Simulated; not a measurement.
# Pb4As2O6I4, r2SCAN: a self-consistent calculation at fixed positions

Program: an electronic-structure code (development build), plane waves with its own PAW datasets. The cell is a known structure type with other elements put in, then strained and with its atoms displaced. It was generated, and needn't be a real material.

## Input

Lengths are in Å, energies in eV and positions fractional. Keys for the starting density, mixing and convergence are left out.

```yaml
crystal:
  lattice:
    - [6.72888, -0.014345, -0.013209]
    - [-0.012364, 5.821962, -0.002145]
    - [-0.136626, -0.003357, 9.827393]
  atoms:
    - { symbol: Pb, position: [0.300519, 0.254582, 0.445271] }
    - { symbol: Pb, position: [0.710167, 0.740589, 0.567046] }
    - { symbol: Pb, position: [0.539725, 0.260402, 0.843022] }
    - { symbol: Pb, position: [0.465514, 0.767503, 0.169432] }
    - { symbol: As, position: [0.775883, 0.244973, 0.318315] }
    - { symbol: As, position: [0.224951, 0.745512, 0.690431] }
    - { symbol: O, position: [0.740107, 0.246225, 0.124105] }
    - { symbol: O, position: [0.250444, 0.749464, 0.867678] }
    - { symbol: O, position: [0.593298, 0.014144, 0.363205] }
    - { symbol: O, position: [0.396602, 0.507927, 0.644494] }
    - { symbol: O, position: [0.420557, 0.987156, 0.656506] }
    - { symbol: O, position: [0.588392, 0.486365, 0.354793] }
    - { symbol: I, position: [0.249615, 0.250156, 0.098257] }
    - { symbol: I, position: [0.760021, 0.750007, 0.900051] }
    - { symbol: I, position: [0.889198, 0.237232, 0.647728] }
    - { symbol: I, position: [0.106491, 0.738575, 0.342669] }
kpoints:
  mp_grid: { grid: [3, 3, 2], shift: [0.0, 0.0, 0.0] }
magnetization:
  spin_polarized: false
scf:
  occupations: { method: fermi_dirac }
  lower_state_search: "off"
hamiltonian:
  pseudopotentials: { kind: paw }
  xc: r2scan
basis:
  ecutwfc: 500
```

## Result

- Free energy: -90934.0309 eV per cell, -5683.3769 eV per atom (its zero depends on the PAW datasets)
- Energy extrapolated to zero smearing: -90933.8921 eV per cell
- Valence electrons: 190
- k-points at the start of the run: 10
- Spin: not polarised

Electrons near each atom are the smooth valence density's integral over a sphere (radii in Å: Pb 1.40, As 1.40, O 0.95, I 1.40). The spheres may overlap, only waves up to 11 Å⁻¹ are summed, and the values aren't ionic charges.

| Atom | Electrons |
|---|---|
| Pb 1 | 11.78 |
| Pb 2 | 11.77 |
| Pb 3 | 11.76 |
| Pb 4 | 11.78 |
| As 5 | 14.41 |
| As 6 | 14.77 |
| O 7 | 5.47 |
| O 8 | 5.60 |
| O 9 | 5.64 |
| O 10 | 5.64 |
| O 11 | 5.59 |
| O 12 | 5.61 |
| I 13 | 15.05 |
| I 14 | 15.05 |
| I 15 | 15.14 |
| I 16 | 15.13 |

Long-wave Fourier components of the smooth valence density, as its integral over the cell times exp(-iG·r), in electrons:

| h k l | d, Å | Re | Im |
|---|---|---|---|
| 0 0 1 | 9.827 | -20.2 | 0.93 |
| 1 0 0 | 6.728 | -20.7 | 0.84 |
| 0 1 0 | 5.822 | -0.23 | -0.28 |
| 1 0 -1 | 5.593 | -5.08 | -1.32 |
| 1 0 1 | 5.511 | -10.6 | -0.56 |
| 0 1 -1 | 5.011 | 16.8 | 1.19 |
| 0 1 1 | 5.007 | -14.6 | 0.43 |
| 0 0 2 | 4.914 | -18.2 | 0.39 |
| 1 -1 0 | 4.412 | -11.4 | 0.13 |
| 1 1 0 | 4.393 | 10.4 | 4.26 |
| 1 -1 -1 | 4.040 | 11.6 | -4.72 |
| 1 1 -1 | 4.027 | -12.1 | -1.87 |
| 1 -1 1 | 4.010 | 12.4 | -0.55 |
| 1 0 -2 | 3.998 | 17.2 | 1.93 |

This state isn't known to be the ground state.
